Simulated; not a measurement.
# Au2TaSc, PBE: a self-consistent calculation at fixed positions

Program: an electronic-structure code (development build), plane waves with its own PAW datasets. The cell is a known structure type with other elements put in, then strained and with its atoms displaced. It was generated, and needn't be a real material.

## Input

Lengths are in Å, energies in eV and positions fractional. Keys for the starting density, mixing and convergence are left out.

```yaml
crystal:
  lattice:
    - [0.100926, 3.185793, 3.129069]
    - [3.296937, 0.018232, 3.211762]
    - [3.307679, 3.279228, 0.007491]
  atoms:
    - { symbol: Au, position: [0.281735, 0.18272, 0.291293] }
    - { symbol: Au, position: [0.769893, 0.841992, 0.69049] }
    - { symbol: Ta, position: [0.012095, 0.063575, 0.937715] }
    - { symbol: Sc, position: [0.509876, 0.4551, 0.458134] }
kpoints:
  mp_grid: { grid: [5, 5, 5], shift: [0.0, 0.0, 0.5] }
magnetization:
  spin_polarized: false
scf:
  occupations: { method: cold, width: 0.027 }
  lower_state_search: "off"
hamiltonian:
  pseudopotentials: { kind: paw }
  xc: pbe
basis:
  ecutwfc: 420
```

## Result

- Free energy: -38365.1279 eV per cell, -9591.2820 eV per atom (its zero depends on the PAW datasets)
- Energy extrapolated to zero smearing: -38365.1279 eV per cell
- Valence electrons: 62
- k-points at the start of the run: 63
- Spin: not polarised

Electrons near each atom are the smooth valence density's integral over a sphere (radii in Å: Au 1.40, Ta 1.40, Sc 1.40). The spheres may overlap, only waves up to 11 Å⁻¹ are summed, and the values aren't ionic charges.

| Atom | Electrons |
|---|---|
| Au 1 | 18.33 |
| Au 2 | 18.32 |
| Ta 3 | 11.40 |
| Sc 4 | 10.20 |

Long-wave Fourier components of the smooth valence density, as its integral over the cell times exp(-iG·r), in electrons:

| h k l | d, Å | Re | Im |
|---|---|---|---|
| 1 1 1 | 3.757 | -2.45 | -3.51 |
| 0 0 1 | 3.746 | -8.27 | 0.70 |
| 0 1 0 | 3.732 | 13.4 | -6.35 |
| 1 0 0 | 3.604 | -0.43 | 0.01 |
| 0 1 1 | 3.249 | -11.5 | 4.02 |
| 1 0 1 | 3.221 | -9.76 | 6.04 |
| 1 1 0 | 3.165 | -8.61 | 3.49 |
| 1 1 2 | 2.329 | 25.2 | 2.56 |
| 1 2 1 | 2.300 | 20.8 | -2.32 |
| 0 1 -1 | 2.285 | 19.5 | -4.63 |
| 1 -1 0 | 2.249 | 22.9 | -1.41 |
| 1 0 -1 | 2.235 | 23.8 | -6.88 |
| 2 1 1 | 2.231 | 23.9 | -4.33 |
| 1 2 2 | 1.984 | 5.67 | -4.71 |

This state isn't known to be the ground state.
